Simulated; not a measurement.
# AuIn2, a composed functional: a self-consistent calculation at fixed positions

Program: an electronic-structure code (development build), plane waves with its own PAW datasets. The cell is a known structure type with other elements put in, then strained and with its atoms displaced. It was generated, and needn't be a real material.

## Input

Lengths are in Å, energies in eV and positions fractional. Keys for the starting density, mixing and convergence are left out.

```yaml
crystal:
  lattice:
    - [0.04662, 3.419631, 3.405621]
    - [3.460231, 0.043955, 3.408286]
    - [3.476741, 3.438806, 0.027445]
  atoms:
    - { symbol: Au, position: [0.009437, 0.988933, 0.995476] }
    - { symbol: In, position: [0.257307, 0.265845, 0.230805] }
    - { symbol: In, position: [0.752544, 0.748397, 0.766001] }
kpoints:
  mp_grid: { grid: [5, 5, 5], shift: [0.5, 0.0, 0.5] }
magnetization:
  spin_polarized: false
scf:
  occupations: { method: gaussian, width: 0.0292 }
  lower_state_search: "off"
hamiltonian:
  pseudopotentials: { kind: paw }
  xc: { exchange: rpw86, correlation: lyp }
basis:
  ecutwfc: 420
```

## Result

- Free energy: -24500.6255 eV per cell, -8166.8752 eV per atom (its zero depends on the PAW datasets)
- Energy extrapolated to zero smearing: -24500.6251 eV per cell
- Valence electrons: 45
- k-points at the start of the run: 63
- Spin: not polarised

Electrons near each atom are the smooth valence density's integral over a sphere (radii in Å: Au 1.40, In 1.40). The spheres may overlap, only waves up to 11 Å⁻¹ are summed, and the values aren't ionic charges.

| Atom | Electrons |
|---|---|
| Au 1 | 17.86 |
| In 2 | 11.43 |
| In 3 | 11.42 |

Long-wave Fourier components of the smooth valence density, as its integral over the cell times exp(-iG·r), in electrons:

| h k l | d, Å | Re | Im |
|---|---|---|---|
| 1 1 1 | 3.989 | 13.6 | 0.61 |
| 0 0 1 | 3.946 | 16.3 | 0.42 |
| 0 1 0 | 3.921 | 13.2 | 1.04 |
| 1 0 0 | 3.917 | 13.9 | -0.83 |
| 0 1 1 | 3.445 | -3.83 | 1.86 |
| 1 0 1 | 3.407 | -3.67 | -0.05 |
| 1 1 0 | 3.393 | -3.68 | 1.39 |
| 1 1 2 | 2.445 | 21.5 | -0.04 |
| 1 2 1 | 2.428 | 21.4 | -0.33 |
| 2 1 1 | 2.413 | 21.3 | -1.35 |
| 1 0 -1 | 2.407 | 21.1 | -1.30 |
| 1 -1 0 | 2.400 | 21.1 | -1.02 |
| 0 1 -1 | 2.396 | 21.0 | -0.27 |
| 1 2 2 | 2.089 | 8.39 | 0.94 |

This state isn't known to be the ground state.
